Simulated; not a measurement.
# PdMg, a composed functional: a self-consistent calculation at fixed positions

Program: an electronic-structure code (development build), plane waves with its own PAW datasets. The cell is a known structure type with other elements put in, then strained and with its atoms displaced. It was generated, and needn't be a real material.

## Input

Lengths are in Å, energies in eV and positions fractional. Keys for the starting density, mixing and convergence are left out.

```yaml
crystal:
  lattice:
    - [3.185987, -0.033944, -0.1374]
    - [-0.033944, 3.118256, -0.046161]
    - [-0.1374, -0.046161, 3.124779]
  atoms:
    - { symbol: Pd, position: [0.057217, 0.986063, 0.017887] }
    - { symbol: Mg, position: [0.521024, 0.525207, 0.483055] }
kpoints:
  mp_grid: { grid: [6, 6, 6], shift: [0.5, 0.5, 0.5] }
magnetization:
  spin_polarized: false
scf:
  occupations: { method: fermi_dirac }
  lower_state_search: "off"
hamiltonian:
  pseudopotentials: { kind: paw }
  xc: { exchange: rpbe, correlation: none }
basis:
  ecutwfc: 420
```

## Result

- Free energy: -8829.0741 eV per cell, -4414.5370 eV per atom (its zero depends on the PAW datasets)
- Energy extrapolated to zero smearing: -8829.0604 eV per cell
- Valence electrons: 28
- k-points at the start of the run: 108
- Spin: not polarised

Electrons near each atom are the smooth valence density's integral over a sphere (radii in Å: Pd 1.40, Mg 1.40). The spheres may overlap, only waves up to 11 Å⁻¹ are summed, and the values aren't ionic charges.

| Atom | Electrons |
|---|---|
| Pd 1 | 17.39 |
| Mg 2 | 9.30 |

Long-wave Fourier components of the smooth valence density, as its integral over the cell times exp(-iG·r), in electrons:

| h k l | d, Å | Re | Im |
|---|---|---|---|
| 1 0 0 | 3.176 | 4.18 | -3.35 |
| 0 1 0 | 3.117 | 4.84 | 2.21 |
| 0 0 1 | 3.115 | 4.76 | -2.14 |
| 1 0 -1 | 2.328 | 14.9 | -3.70 |
| 1 -1 0 | 2.251 | 14.0 | -3.59 |
| 0 1 -1 | 2.238 | 14.4 | 0.11 |
| 1 1 0 | 2.199 | 13.9 | -4.00 |
| 0 1 1 | 2.170 | 14.3 | -0.52 |
| 1 0 1 | 2.133 | 13.2 | -3.83 |
| 1 1 -1 | 1.870 | 1.46 | 1.08 |
| 1 -1 -1 | 1.860 | 0.73 | -1.72 |
| 1 -1 1 | 1.791 | -0.10 | -3.96 |
| 1 1 1 | 1.730 | 0.21 | -1.20 |
| 2 0 0 | 1.588 | 8.29 | -4.43 |

This state isn't known to be the ground state.
